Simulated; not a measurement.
# NbDy6Li2, PBE: a self-consistent calculation at fixed positions

Program: an electronic-structure code (development build), plane waves with its own PAW datasets. The cell is disordered. It was generated, and needn't be a real material.

## Input

Lengths are in Å, energies in eV and positions fractional. Keys for the starting density, mixing and convergence are left out.

```yaml
crystal:
  lattice:
    - [6.378558, 1.767422, -0.627891]
    - [0.575671, 5.295933, 0.143967]
    - [0.569201, 0.445055, 6.367274]
  atoms:
    - { symbol: Nb, position: [0.134378, 0.652238, 0.333839] }
    - { symbol: Dy, position: [0.775144, 0.813554, 0.60908] }
    - { symbol: Dy, position: [0.298358, 0.727338, 0.867774] }
    - { symbol: Dy, position: [0.301967, 0.136109, 0.167172] }
    - { symbol: Dy, position: [0.558041, 0.425427, 0.513657] }
    - { symbol: Dy, position: [0.731027, 0.66013, 0.142867] }
    - { symbol: Dy, position: [0.703946, 0.192203, 0.950561] }
    - { symbol: Li, position: [0.269428, 0.211312, 0.66401] }
    - { symbol: Li, position: [0.91709, 0.148343, 0.317927] }
kpoints:
  mp_grid: { grid: [3, 4, 3], shift: [0.5, 0.5, 0.0] }
magnetization:
  spin_polarized: false
scf:
  occupations: { method: fermi_dirac }
  lower_state_search: "off"
hamiltonian:
  pseudopotentials: { kind: paw }
  xc: pbe
basis:
  ecutwfc: 420
```

## Result

- Free energy: -68567.8850 eV per cell, -7618.6539 eV per atom (its zero depends on the PAW datasets)
- Energy extrapolated to zero smearing: -68565.9502 eV per cell
- Valence electrons: 139
- k-points at the start of the run: 18
- Spin: not polarised

Electrons near each atom are the smooth valence density's integral over a sphere (radii in Å: Nb 1.40, Dy 1.40, Li 1.40). The spheres may overlap, only waves up to 11 Å⁻¹ are summed, and the values aren't ionic charges.

| Atom | Electrons |
|---|---|
| Nb 1 | 11.39 |
| Dy 2 | 18.09 |
| Dy 3 | 18.03 |
| Dy 4 | 18.08 |
| Dy 5 | 18.24 |
| Dy 6 | 18.22 |
| Dy 7 | 18.18 |
| Li 8 | 2.84 |
| Li 9 | 3.18 |

Long-wave Fourier components of the smooth valence density, as its integral over the cell times exp(-iG·r), in electrons:

| h k l | d, Å | Re | Im |
|---|---|---|---|
| 0 0 1 | 6.369 | 9.23 | -7.83 |
| 1 0 0 | 6.186 | -22.5 | 15.0 |
| 0 1 0 | 4.931 | -6.59 | 14.0 |
| 1 1 0 | 4.809 | 5.76 | 9.57 |
| 1 0 -1 | 4.508 | 5.43 | -0.46 |
| 1 0 1 | 4.370 | -9.86 | -12.9 |
| 0 1 1 | 4.124 | 6.04 | -2.85 |
| 1 1 1 | 4.000 | -10.2 | 10.3 |
| 0 1 -1 | 3.708 | 21.6 | -10.2 |
| 1 1 -1 | 3.694 | 12.7 | -35.2 |
| 1 -1 0 | 3.310 | 10.2 | -16.9 |
| 2 1 0 | 3.201 | -21.1 | -1.03 |
| 0 0 2 | 3.185 | 9.77 | -12.6 |
| 2 0 0 | 3.093 | -48.5 | -4.32 |

This state isn't known to be the ground state.
